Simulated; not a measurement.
# SeAl4, r2SCAN: a self-consistent calculation at fixed positions

Program: an electronic-structure code (development build), plane waves with its own PAW datasets. The system is an isolated atom, molecule or cluster in a periodic box.

## Input

Lengths are in Å, energies in eV and positions fractional. Keys for the starting density, mixing and convergence are left out.

```yaml
crystal:
  lattice:
    - [15.734782, 0.0, 0.0]
    - [0.0, 15.734782, 0.0]
    - [0.0, 0.0, 15.734782]
  atoms:
    - { symbol: Se, position: [0.5, 0.5, 0.5] }
    - { symbol: Al, position: [0.5, 0.5, 0.663523607] }
    - { symbol: Al, position: [0.5, 0.336476393, 0.5] }
    - { symbol: Al, position: [0.5, 0.5, 0.336476393] }
    - { symbol: Al, position: [0.336476393, 0.5, 0.5] }
kpoints:
  mp_grid: { grid: [1, 1, 1], shift: [0.0, 0.0, 0.0] }
magnetization:
  spin_polarized: false
scf:
  occupations: { method: fermi_dirac, width: 0.015 }
  lower_state_search: "off"
hamiltonian:
  pseudopotentials: { kind: paw }
  xc: r2scan
basis:
  ecutwfc: 500
```

## Result

- Free energy: -7631.9116 eV per cell, -1526.3823 eV per atom (its zero depends on the PAW datasets)
- Energy extrapolated to zero smearing: -7631.8947 eV per cell
- Valence electrons: 28
- k-points at the start of the run: 1
- Spin: not polarised

Electrons near each atom are the smooth valence density's integral over a sphere (radii in Å: Se 1.40, Al 1.40). The spheres may overlap, only waves up to 11 Å⁻¹ are summed, and the values aren't ionic charges.

| Atom | Electrons |
|---|---|
| Se 1 | 15.16 |
| Al 2 | 1.64 |
| Al 3 | 1.64 |
| Al 4 | 1.64 |
| Al 5 | 1.64 |

Long-wave Fourier components of the smooth valence density, as its integral over the cell times exp(-iG·r), in electrons:

| h k l | d, Å | Re | Im |
|---|---|---|---|
| 0 0 1 | 15.735 | -24.2 | 0.00 |
| 0 1 0 | 15.735 | -25.6 | -2.42 |
| 1 0 0 | 15.735 | -25.6 | -2.42 |
| 0 1 1 | 11.126 | 22.1 | 2.24 |
| 0 1 -1 | 11.126 | 22.1 | 2.24 |
| 1 0 1 | 11.126 | 22.1 | 2.24 |
| 1 0 -1 | 11.126 | 22.1 | 2.24 |
| 1 1 0 | 11.126 | 23.5 | 4.56 |
| 1 -1 0 | 11.126 | 23.4 | 0.00 |
| 1 1 1 | 9.085 | -20.3 | -4.22 |
| 1 1 -1 | 9.085 | -20.3 | -4.22 |
| 1 -1 1 | 9.085 | -20.3 | 0.00 |
| 1 -1 -1 | 9.085 | -20.3 | 0.00 |
| 0 0 2 | 7.867 | 17.3 | 0.00 |

This state isn't known to be the ground state.
